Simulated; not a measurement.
# CrNi, PBE: a self-consistent calculation at fixed positions

Program: an electronic-structure code (development build), plane waves with its own PAW datasets. The cell is a known structure type with other elements put in, at an estimated volume. It was generated, and needn't be a real material.

## Input

Lengths are in Å, energies in eV and positions fractional. Keys for the starting density, mixing and convergence are left out.

```yaml
crystal:
  lattice:
    - [2.48000074, 0.0, 0.0]
    - [-1.24000037, 2.14774364, 0.0]
    - [0.0, 0.0, 4.01760119]
  atoms:
    - { symbol: Cr, position: [0.333333333, 0.666666667, 0.25], spin: 2.14, spin_axis: [0.0, 0.0, 1.0] }
    - { symbol: Ni, position: [0.666666667, 0.333333333, 0.75], spin: 1.43, spin_axis: [0.24737, 0.0, -0.96892] }
kpoints:
  mp_grid: { grid: [8, 8, 5], shift: [0.0, 0.0, 0.5] }
magnetization:
  noncollinear: true
  spin_orbit: false
scf:
  occupations: { method: methfessel_paxton, width: 0.2189 }
hamiltonian:
  pseudopotentials: { kind: paw }
  xc: pbe
basis:
  ecutwfc: 420
```

## Result

The moments were held by a constraint that the input above leaves out: spin_locking {"lock_directions": true}.

- Free energy: -9217.2003 eV per cell, -4608.6001 eV per atom (its zero depends on the PAW datasets)
- Energy extrapolated to zero smearing: -9217.1992 eV per cell
- Valence electrons: 32
- k-points at the start of the run: 30
- Spin: spinor wavefunctions, with every site's spin moment under 0.01 μB

Electrons near each atom are the smooth valence density's integral over a sphere (radii in Å: Cr 1.40, Ni 1.38). The spheres may overlap, only waves up to 11 Å⁻¹ are summed, and the values aren't ionic charges.

| Atom | Electrons |
|---|---|
| Cr 1 | 14.10 |
| Ni 2 | 18.15 |

Long-wave Fourier components of the smooth valence density, as its integral over the cell times exp(-iG·r), in electrons:

| h k l | d, Å | Re | Im |
|---|---|---|---|
| 0 0 1 | 4.018 | 0.00 | 4.20 |
| 0 1 0 | 2.148 | -9.03 | -3.46 |
| 1 0 0 | 2.148 | -9.03 | 3.46 |
| 1 -1 0 | 2.148 | -9.03 | -3.46 |
| 0 0 2 | 2.009 | -17.1 | 0.00 |
| 0 1 1 | 1.894 | 13.9 | -1.90 |
| 0 1 -1 | 1.894 | -13.9 | 1.90 |
| 1 0 1 | 1.894 | -13.9 | -1.90 |
| 1 0 -1 | 1.894 | 13.9 | 1.90 |
| 1 -1 1 | 1.894 | 13.9 | -1.90 |
| 1 -1 -1 | 1.894 | -13.9 | 1.90 |
| 0 1 2 | 1.467 | 5.95 | 2.83 |
| 0 1 -2 | 1.467 | 5.95 | 2.83 |
| 1 0 2 | 1.467 | 5.95 | -2.83 |
